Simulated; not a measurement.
# Al2K2Te8, PBE: a self-consistent calculation at fixed positions

Program: an electronic-structure code (development build), plane waves with its own PAW datasets. The cell is a known structure type with other elements put in, then strained and with its atoms displaced. It was generated, and needn't be a real material.

## Input

Lengths are in Å, energies in eV and positions fractional. Keys for the starting density, mixing and convergence are left out.

```yaml
crystal:
  lattice:
    - [6.737535, 0.002553, 0.000501]
    - [0.002553, 6.729603, 0.001263]
    - [0.000656, 0.001654, 8.815604]
  atoms:
    - { symbol: Al, position: [0.247503, 0.249125, 0.500846] }
    - { symbol: Al, position: [0.746557, 0.751117, 0.50399] }
    - { symbol: K, position: [0.251781, 0.253149, 0.99515] }
    - { symbol: K, position: [0.753819, 0.752243, 0.005049] }
    - { symbol: Te, position: [0.608189, 0.108929, 0.292697] }
    - { symbol: Te, position: [0.382698, 0.605247, 0.285532] }
    - { symbol: Te, position: [0.898074, 0.391726, 0.286837] }
    - { symbol: Te, position: [0.107501, 0.898324, 0.296524] }
    - { symbol: Te, position: [0.608031, 0.386279, 0.704055] }
    - { symbol: Te, position: [0.398899, 0.889386, 0.707213] }
    - { symbol: Te, position: [0.902807, 0.113253, 0.704649] }
    - { symbol: Te, position: [0.110808, 0.60205, 0.70775] }
kpoints:
  mp_grid: { grid: [3, 3, 2], shift: [0.0, 0.5, 0.5] }
magnetization:
  spin_polarized: false
scf:
  occupations: { method: cold, width: 0.0158 }
  lower_state_search: "off"
hamiltonian:
  pseudopotentials: { kind: paw }
  xc: pbe
basis:
  ecutwfc: 420
```

## Result

- Free energy: -59993.5197 eV per cell, -4999.4600 eV per atom (its zero depends on the PAW datasets)
- Energy extrapolated to zero smearing: -59993.5189 eV per cell
- Valence electrons: 152
- k-points at the start of the run: 9
- Spin: not polarised

Electrons near each atom are the smooth valence density's integral over a sphere (radii in Å: Al 1.40, K 1.40, Te 1.40). The spheres may overlap, only waves up to 11 Å⁻¹ are summed, and the values aren't ionic charges.

| Atom | Electrons |
|---|---|
| Al 1 | 1.61 |
| Al 2 | 1.58 |
| K 3 | 7.83 |
| K 4 | 7.82 |
| Te 5 | 14.06 |
| Te 6 | 14.06 |
| Te 7 | 14.06 |
| Te 8 | 14.06 |
| Te 9 | 14.07 |
| Te 10 | 14.06 |
| Te 11 | 14.07 |
| Te 12 | 14.06 |

Long-wave Fourier components of the smooth valence density, as its integral over the cell times exp(-iG·r), in electrons:

| h k l | d, Å | Re | Im |
|---|---|---|---|
| 0 0 1 | 8.816 | -19.8 | -0.29 |
| 1 0 0 | 6.737 | 1.03 | -1.49 |
| 0 1 0 | 6.730 | -0.32 | -1.71 |
| 1 0 1 | 5.354 | -0.30 | -0.55 |
| 1 0 -1 | 5.353 | -0.41 | 0.82 |
| 0 1 1 | 5.350 | -0.54 | 0.34 |
| 0 1 -1 | 5.348 | -1.57 | 0.88 |
| 1 1 0 | 4.763 | 22.2 | 0.24 |
| 1 -1 0 | 4.760 | -23.2 | 1.99 |
| 0 0 2 | 4.408 | -68.0 | -2.06 |
| 1 1 1 | 4.191 | -19.1 | -0.19 |
| 1 1 -1 | 4.190 | -21.5 | 0.60 |
| 1 -1 -1 | 4.188 | 20.0 | 0.22 |
| 1 -1 1 | 4.188 | 19.4 | 0.42 |

This state isn't known to be the ground state.
